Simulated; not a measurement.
# LiClO4Bi2, a composed functional: a self-consistent calculation at fixed positions

Program: an electronic-structure code (development build), plane waves with its own PAW datasets. The cell is a known structure type with other elements put in, at an estimated volume, with no exact symmetry. It was generated, and needn't be a real material.

## Input

Lengths are in Å, energies in eV and positions fractional. Keys for the starting density, mixing and convergence are left out.

```yaml
crystal:
  lattice:
    - [3.84614674, -0.01788443, -0.02351814]
    - [-0.01788443, 3.96037816, 0.06320704]
    - [-0.05428514, 0.14589537, 8.84113828]
  atoms:
    - { symbol: Li, position: [0.983388, 0.986112, 0.984991] }
    - { symbol: Cl, position: [0.000604, 0.04161, 0.487792] }
    - { symbol: O, position: [0.489909, 0.057963, 0.849016] }
    - { symbol: O, position: [0.949838, 0.560429, 0.844474] }
    - { symbol: O, position: [0.49515, 0.069945, 0.146151] }
    - { symbol: O, position: [0.965885, 0.425551, 0.150632] }
    - { symbol: Bi, position: [0.560454, 0.467541, 0.716913] }
    - { symbol: Bi, position: [0.550638, 0.477114, 0.300217] }
kpoints:
  mp_grid: { grid: [5, 5, 2], shift: [0.5, 0.5, 0.5] }
magnetization:
  spin_polarized: false
scf:
  occupations: { method: methfessel_paxton, width: 0.0627 }
  lower_state_search: "off"
hamiltonian:
  pseudopotentials: { kind: paw }
  xc: { exchange: r2scan, correlation: pbesol }
basis:
  ecutwfc: 500
```

## Result

- Free energy: -28418.7415 eV per cell, -3552.3427 eV per atom (its zero depends on the PAW datasets)
- Energy extrapolated to zero smearing: -28418.7402 eV per cell
- Valence electrons: 64
- k-points at the start of the run: 25
- Spin: not polarised

Electrons near each atom are the smooth valence density's integral over a sphere (radii in Å: Li 1.40, Cl 1.28, O 0.95, Bi 1.40). The spheres may overlap, only waves up to 11 Å⁻¹ are summed, and the values aren't ionic charges.

| Atom | Electrons |
|---|---|
| Li 1 | 2.65 |
| Cl 2 | 6.24 |
| O 3 | 5.61 |
| O 4 | 5.67 |
| O 5 | 5.46 |
| O 6 | 5.50 |
| Bi 7 | 13.06 |
| Bi 8 | 12.66 |

Long-wave Fourier components of the smooth valence density, as its integral over the cell times exp(-iG·r), in electrons:

| h k l | d, Å | Re | Im |
|---|---|---|---|
| 0 0 1 | 8.837 | 2.95 | 0.42 |
| 0 0 2 | 4.419 | -17.7 | 3.04 |
| 0 1 0 | 3.959 | -12.7 | -8.81 |
| 1 0 0 | 3.846 | -11.8 | 8.93 |
| 0 1 1 | 3.657 | -0.30 | -0.84 |
| 0 1 -1 | 3.570 | 5.92 | -0.18 |
| 1 0 -1 | 3.542 | 2.71 | 0.21 |
| 1 0 1 | 3.511 | 0.97 | -0.45 |
| 0 1 2 | 2.997 | 15.1 | 2.04 |
| 0 0 3 | 2.946 | -7.54 | -2.71 |
| 1 0 -2 | 2.918 | 17.5 | -4.35 |
| 0 1 -2 | 2.902 | 21.6 | 3.02 |
| 1 0 2 | 2.884 | 16.2 | -5.43 |
| 1 -1 0 | 2.771 | 2.42 | -11.6 |

This state isn't known to be the ground state.
